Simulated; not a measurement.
# Ca2C2N4H4Cr2, PBEsol: a self-consistent calculation at fixed positions

Program: an electronic-structure code (development build), plane waves with its own PAW datasets. The cell is a stack of two films. It was generated, and needn't be a real material.

## Input

Lengths are in Å, energies in eV and positions fractional. Keys for the starting density, mixing and convergence are left out.

```yaml
crystal:
  lattice:
    - [3.247429, -0.003073, -0.000178]
    - [-0.949246, 2.998323, -0.003465]
    - [-0.000829, -0.017748, 15.147911]
  atoms:
    - { symbol: Ca, position: [0.402714, 0.182293, 0.118696] }
    - { symbol: Ca, position: [0.02587, 0.481693, 0.509303] }
    - { symbol: C, position: [0.738246, 0.854881, 0.309603] }
    - { symbol: C, position: [0.373287, 0.175523, 0.69766] }
    - { symbol: "N", position: [0.733611, 0.875125, 0.168155] }
    - { symbol: "N", position: [0.397212, 0.203759, 0.544428] }
    - { symbol: "N", position: [0.026851, 0.524454, 0.080465] }
    - { symbol: "N", position: [0.734189, 0.852964, 0.462278] }
    - { symbol: H, position: [0.893053, 0.992306, 0.851536] }
    - { symbol: H, position: [0.388696, 0.475325, 0.955527] }
    - { symbol: H, position: [0.390478, 0.514044, 0.859738] }
    - { symbol: H, position: [0.921851, 0.045895, 0.946186] }
    - { symbol: Cr, position: [0.903338, 0.488959, 0.812634], spin: 3.0 }
    - { symbol: Cr, position: [0.420968, 0.007826, 0.902613], spin: 3.0 }
kpoints:
  mp_grid: { grid: [6, 6, 2], shift: [0.0, 0.0, 0.5] }
magnetization:
  spin_polarized: true
scf:
  occupations: { method: fermi_dirac, width: 0.0299 }
hamiltonian:
  pseudopotentials: { kind: paw }
  xc: pbesol
basis:
  ecutwfc: 420
```

## Result

- Free energy: -12327.9997 eV per cell, -880.5714 eV per atom (its zero depends on the PAW datasets)
- Energy extrapolated to zero smearing: -12327.9866 eV per cell
- Valence electrons: 80
- k-points at the start of the run: 36
- Spin: collinear
- Total spin moment of the cell: about 0.6 μB

Electrons near each atom are the smooth valence density's integral over a sphere (radii in Å: Ca 1.40, C 1.06, N 1.02, H 0.66, Cr 1.40). The spheres may overlap, only waves up to 11 Å⁻¹ are summed, and the values aren't ionic charges. The spin moments are the program's own, from other spheres that don't overlap.

| Atom | Electrons | Spin moment, μB |
|---|---|---|
| Ca 1 | 10.03 | 0.00 |
| Ca 2 | 10.27 | 0.00 |
| C 3 | 2.85 | 0.03 |
| C 4 | 2.99 | -0.14 |
| N 5 | 4.63 | -0.01 |
| N 6 | 4.70 | -0.01 |
| N 7 | 4.62 | 0.16 |
| N 8 | 4.62 | -0.13 |
| H 9 | 0.80 | 0.00 |
| H 10 | 0.66 | 0.02 |
| H 11 | 0.80 | 0.00 |
| H 12 | 0.66 | 0.03 |
| Cr 13 | 13.79 | 1.34 |
| Cr 14 | 14.23 | -0.89 |

Long-wave Fourier components of the smooth valence density, as its integral over the cell times exp(-iG·r), in electrons:

| h k l | d, Å | Re | Im |
|---|---|---|---|
| 0 0 1 | 15.148 | 11.5 | 10.3 |
| 0 0 2 | 7.574 | 8.65 | 6.15 |
| 0 0 3 | 5.049 | -32.1 | -0.09 |
| 0 0 4 | 3.787 | -7.95 | -6.25 |
| 1 0 0 | 3.095 | -1.26 | 1.16 |
| 1 0 -1 | 3.033 | -9.52 | -6.36 |
| 1 0 1 | 3.032 | -4.04 | -0.92 |
| 0 0 5 | 3.030 | -18.5 | 3.47 |
| 0 1 0 | 2.997 | 0.91 | -5.18 |
| 0 1 -1 | 2.942 | 1.56 | 3.95 |
| 0 1 1 | 2.939 | 10.3 | -7.82 |
| 1 0 -2 | 2.866 | 3.00 | -8.65 |
| 1 0 2 | 2.864 | -7.49 | -6.09 |
| 0 1 -2 | 2.789 | 8.55 | -3.71 |

This state isn't known to be the ground state.
